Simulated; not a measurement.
# NiIr5Pd2, r2SCAN: a self-consistent calculation at fixed positions

Program: an electronic-structure code (development build), plane waves with its own PAW datasets. The cell is a crystal's, with a point defect. It was generated, and needn't be a real material.

## Input

Lengths are in Å, energies in eV and positions fractional. Keys for the starting density, mixing and convergence are left out.

```yaml
crystal:
  lattice:
    - [7.611848, -0.022429, 0.026726]
    - [-0.011214, 3.784538, 0.012068]
    - [0.013363, 0.012068, 3.799274]
  atoms:
    - { symbol: Ni, position: [0.999395, 0.434765, 0.471856] }
    - { symbol: Ir, position: [0.499566, 0.55448, 0.545715] }
    - { symbol: Ir, position: [0.29589, 0.025832, 0.505945] }
    - { symbol: Ir, position: [0.751996, 0.948394, 0.510137] }
    - { symbol: Ir, position: [0.279722, 0.480765, 0.991841] }
    - { symbol: Ir, position: [0.762784, 0.422376, 0.878204] }
    - { symbol: Pd, position: [0.973198, 0.983133, 0.972099] }
    - { symbol: Pd, position: [0.521972, 0.132157, 0.003399] }
kpoints:
  mp_grid: { grid: [3, 5, 5], shift: [0.0, 0.0, 0.0] }
magnetization:
  spin_polarized: false
scf:
  occupations: { method: tetrahedron }
  lower_state_search: "off"
hamiltonian:
  pseudopotentials: { kind: paw }
  xc: r2scan
basis:
  ecutwfc: 500
```

## Result

- Free energy: -79551.6894 eV per cell, -9943.9612 eV per atom (its zero depends on the PAW datasets)
- Valence electrons: 139
- k-points at the start of the run: 38
- Spin: not polarised

Electrons near each atom are the smooth valence density's integral over a sphere (radii in Å: Ni 1.38, Ir 1.40, Pd 1.40). The spheres may overlap, only waves up to 11 Å⁻¹ are summed, and the values aren't ionic charges.

| Atom | Electrons |
|---|---|
| Ni 1 | 17.82 |
| Ir 2 | 16.87 |
| Ir 3 | 16.38 |
| Ir 4 | 16.68 |
| Ir 5 | 16.42 |
| Ir 6 | 17.00 |
| Pd 7 | 17.74 |
| Pd 8 | 18.51 |

Long-wave Fourier components of the smooth valence density, as its integral over the cell times exp(-iG·r), in electrons:

| h k l | d, Å | Re | Im |
|---|---|---|---|
| 1 0 0 | 7.612 | -4.26 | 5.94 |
| 2 0 0 | 3.806 | 7.70 | 14.2 |
| 0 0 1 | 3.799 | -2.71 | 13.0 |
| 0 1 0 | 3.784 | -1.70 | -15.7 |
| 1 0 1 | 3.409 | -9.93 | -2.40 |
| 1 -1 0 | 3.397 | -0.18 | 2.83 |
| 1 0 -1 | 3.390 | 5.54 | 3.24 |
| 1 1 0 | 3.381 | -0.81 | 5.86 |
| 2 0 1 | 2.698 | -1.43 | -5.99 |
| 2 -1 0 | 2.692 | -2.48 | 7.05 |
| 0 1 1 | 2.690 | 6.29 | -13.6 |
| 2 0 -1 | 2.679 | 2.53 | 5.17 |
| 2 1 0 | 2.676 | -3.91 | -3.23 |
| 0 1 -1 | 2.673 | 4.93 | -6.29 |

This state isn't known to be the ground state.
